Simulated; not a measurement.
# Se4Bi8O8F, PBE: a self-consistent calculation at fixed positions

Program: an electronic-structure code (development build), plane waves with its own PAW datasets. The cell is a crystal's, with a point defect. It was generated, and needn't be a real material.

## Input

Lengths are in Å, energies in eV and positions fractional. Keys for the starting density, mixing and convergence are left out.

```yaml
crystal:
  lattice:
    - [1.973265, 1.705196, 5.937356]
    - [7.944217, -0.024198, -0.008589]
    - [1.974646, 5.963114, -6.207813]
  atoms:
    - { symbol: Se, position: [0.001382, 0.987095, 0.953969] }
    - { symbol: Se, position: [0.987589, 0.531679, 0.980522] }
    - { symbol: Se, position: [0.489251, 0.263221, 0.49644] }
    - { symbol: Se, position: [0.481013, 0.772712, 0.504776] }
    - { symbol: Bi, position: [0.029509, 0.155006, 0.325757] }
    - { symbol: Bi, position: [0.059048, 0.6491, 0.355828] }
    - { symbol: Bi, position: [0.526228, 0.381391, 0.819075] }
    - { symbol: Bi, position: [0.477405, 0.905505, 0.790735] }
    - { symbol: Bi, position: [0.476632, 0.073213, 0.183827] }
    - { symbol: Bi, position: [0.461898, 0.587144, 0.190466] }
    - { symbol: Bi, position: [0.941085, 0.334729, 0.682987] }
    - { symbol: Bi, position: [0.941501, 0.862915, 0.672765] }
    - { symbol: O, position: [0.247774, 0.356557, 0.277707] }
    - { symbol: O, position: [0.255192, 0.876409, 0.256336] }
    - { symbol: O, position: [0.754771, 0.115575, 0.752678] }
    - { symbol: O, position: [0.785884, 0.588537, 0.754239] }
    - { symbol: O, position: [0.004443, 0.246974, 0.00061] }
    - { symbol: O, position: [0.022095, 0.743726, 0.012545] }
    - { symbol: O, position: [0.513605, 0.000214, 0.508047] }
    - { symbol: O, position: [0.510692, 0.465733, 0.515657] }
    - { symbol: F, position: [0.113218, 0.373635, 0.467803] }
kpoints:
  mp_grid: { grid: [4, 3, 3], shift: [0.0, 0.0, 0.5] }
magnetization:
  spin_polarized: false
scf:
  occupations: { method: fermi_dirac }
  lower_state_search: "off"
hamiltonian:
  pseudopotentials: { kind: paw }
  xc: pbe
total_charge: -2
basis:
  ecutwfc: 420
```

## Result

- Free energy: -126341.8797 eV per cell, -6016.2800 eV per atom (its zero depends on the PAW datasets)
- Energy extrapolated to zero smearing: -126341.7360 eV per cell
- Valence electrons: 241
- k-points at the start of the run: 19
- Spin: not polarised

Electrons near each atom are the smooth valence density's integral over a sphere (radii in Å: Se 1.40, Bi 1.40, O 0.95, F 0.96). The spheres may overlap, only waves up to 11 Å⁻¹ are summed, and the values aren't ionic charges.

| Atom | Electrons |
|---|---|
| Se 1 | 16.36 |
| Se 2 | 15.92 |
| Se 3 | 16.80 |
| Se 4 | 15.68 |
| Bi 5 | 12.74 |
| Bi 6 | 12.89 |
| Bi 7 | 12.77 |
| Bi 8 | 12.82 |
| Bi 9 | 12.71 |
| Bi 10 | 12.77 |
| Bi 11 | 12.80 |
| Bi 12 | 12.86 |
| O 13 | 5.81 |
| O 14 | 5.68 |
| O 15 | 5.98 |
| O 16 | 5.83 |
| O 17 | 5.61 |
| O 18 | 5.84 |
| O 19 | 5.78 |
| O 20 | 5.88 |
| F 21 | 6.82 |

Long-wave Fourier components of the smooth valence density, as its integral over the cell times exp(-iG·r), in electrons:

| h k l | d, Å | Re | Im |
|---|---|---|---|
| 0 0 1 | 7.454 | -14.8 | 7.21 |
| 0 1 0 | 6.966 | -0.29 | -5.36 |
| 0 1 1 | 6.522 | 3.62 | 11.6 |
| 1 0 -1 | 5.995 | 73.5 | 0.80 |
| 1 1 0 | 5.583 | -1.81 | 1.39 |
| 1 0 0 | 5.351 | 4.24 | -8.31 |
| 1 1 -1 | 4.996 | 5.58 | -4.70 |
| 0 1 -1 | 4.315 | 2.50 | 2.90 |
| 1 0 -2 | 4.199 | -0.06 | -21.7 |
| 1 -1 -1 | 4.196 | -5.34 | -11.1 |
| 1 1 1 | 4.080 | 8.08 | 3.81 |
| 0 1 2 | 4.003 | -4.20 | -1.59 |
| 0 2 1 | 3.773 | -4.86 | -11.5 |
| 1 2 0 | 3.768 | 10.7 | -5.03 |

This state isn't known to be the ground state.
